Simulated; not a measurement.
# Bi4Nd2, PBE: a self-consistent calculation at fixed positions

Program: an electronic-structure code (development build), plane waves with its own PAW datasets. The cell is a known structure type with other elements put in, then strained and with its atoms displaced. It was generated, and needn't be a real material.

## Input

Lengths are in Å, energies in eV and positions fractional. Keys for the starting density, mixing and convergence are left out.

```yaml
crystal:
  lattice:
    - [4.47768, 0.02357, -0.032667]
    - [0.02357, 4.6643, -0.012584]
    - [-0.067618, -0.026047, 9.181545]
  atoms:
    - { symbol: Bi, position: [0.965409, 0.080289, 0.99927] }
    - { symbol: Bi, position: [0.46457, 0.563975, 0.984918] }
    - { symbol: Bi, position: [0.506541, 0.966989, 0.634133] }
    - { symbol: Bi, position: [0.953004, 0.51184, 0.389308] }
    - { symbol: Nd, position: [0.431485, 0.978069, 0.311187] }
    - { symbol: Nd, position: [0.023803, 0.544951, 0.72477] }
kpoints:
  mp_grid: { grid: [4, 4, 2], shift: [0.5, 0.5, 0.0] }
magnetization:
  spin_polarized: false
scf:
  occupations: { method: gaussian, width: 0.0999 }
  lower_state_search: "off"
hamiltonian:
  pseudopotentials: { kind: paw }
  xc: pbe
basis:
  ecutwfc: 420
```

## Result

- Free energy: -64247.3145 eV per cell, -10707.8857 eV per atom (its zero depends on the PAW datasets)
- Energy extrapolated to zero smearing: -64247.1838 eV per cell
- Valence electrons: 88
- k-points at the start of the run: 16
- Spin: not polarised

Electrons near each atom are the smooth valence density's integral over a sphere (radii in Å: Bi 1.40, Nd 1.40). The spheres may overlap, only waves up to 11 Å⁻¹ are summed, and the values aren't ionic charges.

| Atom | Electrons |
|---|---|
| Bi 1 | 12.84 |
| Bi 2 | 12.87 |
| Bi 3 | 12.97 |
| Bi 4 | 12.95 |
| Nd 5 | 11.52 |
| Nd 6 | 11.59 |

Long-wave Fourier components of the smooth valence density, as its integral over the cell times exp(-iG·r), in electrons:

| h k l | d, Å | Re | Im |
|---|---|---|---|
| 0 0 1 | 9.181 | 0.97 | 3.62 |
| 0 1 0 | 4.664 | -0.47 | 6.27 |
| 0 0 2 | 4.590 | 6.51 | 5.82 |
| 1 0 0 | 4.477 | 0.37 | -1.83 |
| 0 1 -1 | 4.167 | 1.58 | -0.58 |
| 0 1 1 | 4.149 | -4.04 | -7.18 |
| 1 0 -1 | 4.048 | 1.27 | -2.17 |
| 1 0 1 | 4.001 | 0.71 | 0.07 |
| 0 1 -2 | 3.280 | -1.79 | 7.58 |
| 0 1 2 | 3.263 | -0.76 | -14.8 |
| 1 1 0 | 3.247 | -12.7 | -8.10 |
| 1 0 -2 | 3.229 | 0.52 | -4.79 |
| 1 -1 0 | 3.213 | -16.7 | 6.62 |
| 1 0 2 | 3.182 | 0.54 | 11.7 |

This state isn't known to be the ground state.
